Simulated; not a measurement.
# Pr3CdN, a composed functional: a self-consistent calculation at fixed positions

Program: an electronic-structure code (development build), plane waves with its own PAW datasets. The cell is a known structure type with other elements put in, at an estimated volume. It was generated, and needn't be a real material.

## Input

Lengths are in Å, energies in eV and positions fractional. Keys for the starting density, mixing and convergence are left out.

```yaml
crystal:
  lattice:
    - [4.942983, 0.0, 0.0]
    - [0.0, 4.942983, 0.0]
    - [0.0, 0.0, 4.942983]
  atoms:
    - { symbol: Pr, position: [0.5, 0.5, 0.0], spin: 2.0 }
    - { symbol: Pr, position: [0.0, 0.5, 0.5], spin: 2.0 }
    - { symbol: Pr, position: [0.5, 0.0, 0.5], spin: 2.0 }
    - { symbol: Cd, position: [0.0, 0.0, 0.0] }
    - { symbol: "N", position: [0.5, 0.5, 0.5] }
kpoints:
  mp_grid: { grid: [2, 2, 2], shift: [0, 0, 0] }
magnetization:
  spin_polarized: true
scf:
  occupations: { method: fermi_dirac }
hamiltonian:
  pseudopotentials: { kind: paw }
  xc: { preset: r2scan0, exx: 0.069 }
basis:
  ecutwfc: 500
```

## Result

The hybrid ran on the mesh above. Its free energy and density were then corrected to a 4×4×4 mesh, by adding the change that an r2SCAN run showed between the two meshes.

- Free energy: -29502.0021 eV per cell, -5900.4004 eV per atom (its zero depends on the PAW datasets)
- Valence electrons: 64
- Spin: collinear
- Total spin moment of the cell: about 7.1 μB

Electrons near each atom are the smooth valence density's integral over a sphere (radii in Å: Pr 1.40, Cd 1.40, N 1.02). The spheres may overlap, only waves up to 11 Å⁻¹ are summed, and the values aren't ionic charges. The spin moments are the program's own, from other spheres that don't overlap.

| Atom | Electrons | Spin moment, μB |
|---|---|---|
| Pr 1 | 10.50 | 1.98 |
| Pr 2 | 10.50 | 1.98 |
| Pr 3 | 10.50 | 1.98 |
| Cd 4 | 18.83 | -0.03 |
| N 5 | 4.93 | -0.15 |

Long-wave Fourier components of the smooth valence density, as its integral over the cell times exp(-iG·r), in electrons:

| h k l | d, Å | Re | Im |
|---|---|---|---|
| 0 0 1 | 4.943 | 3.53 | 0.00 |
| 0 1 0 | 4.943 | 3.53 | 0.00 |
| 1 0 0 | 4.943 | 3.53 | 0.00 |
| 0 1 1 | 3.495 | 12.0 | 0.00 |
| 0 1 -1 | 3.495 | 12.0 | 0.00 |
| 1 0 1 | 3.495 | 12.0 | 0.00 |
| 1 0 -1 | 3.495 | 12.0 | 0.00 |
| 1 1 0 | 3.495 | 12.0 | 0.00 |
| 1 -1 0 | 3.495 | 12.0 | 0.00 |
| 1 1 1 | 2.854 | 25.1 | 0.00 |
| 1 1 -1 | 2.854 | 25.1 | 0.00 |
| 1 -1 1 | 2.854 | 25.1 | 0.00 |
| 1 -1 -1 | 2.854 | 25.1 | 0.00 |
| 0 0 2 | 2.471 | 26.7 | 0.00 |

This state isn't known to be the ground state. A hybrid can settle in a wrong state on a partly filled d or f shell, so these values are doubtful.
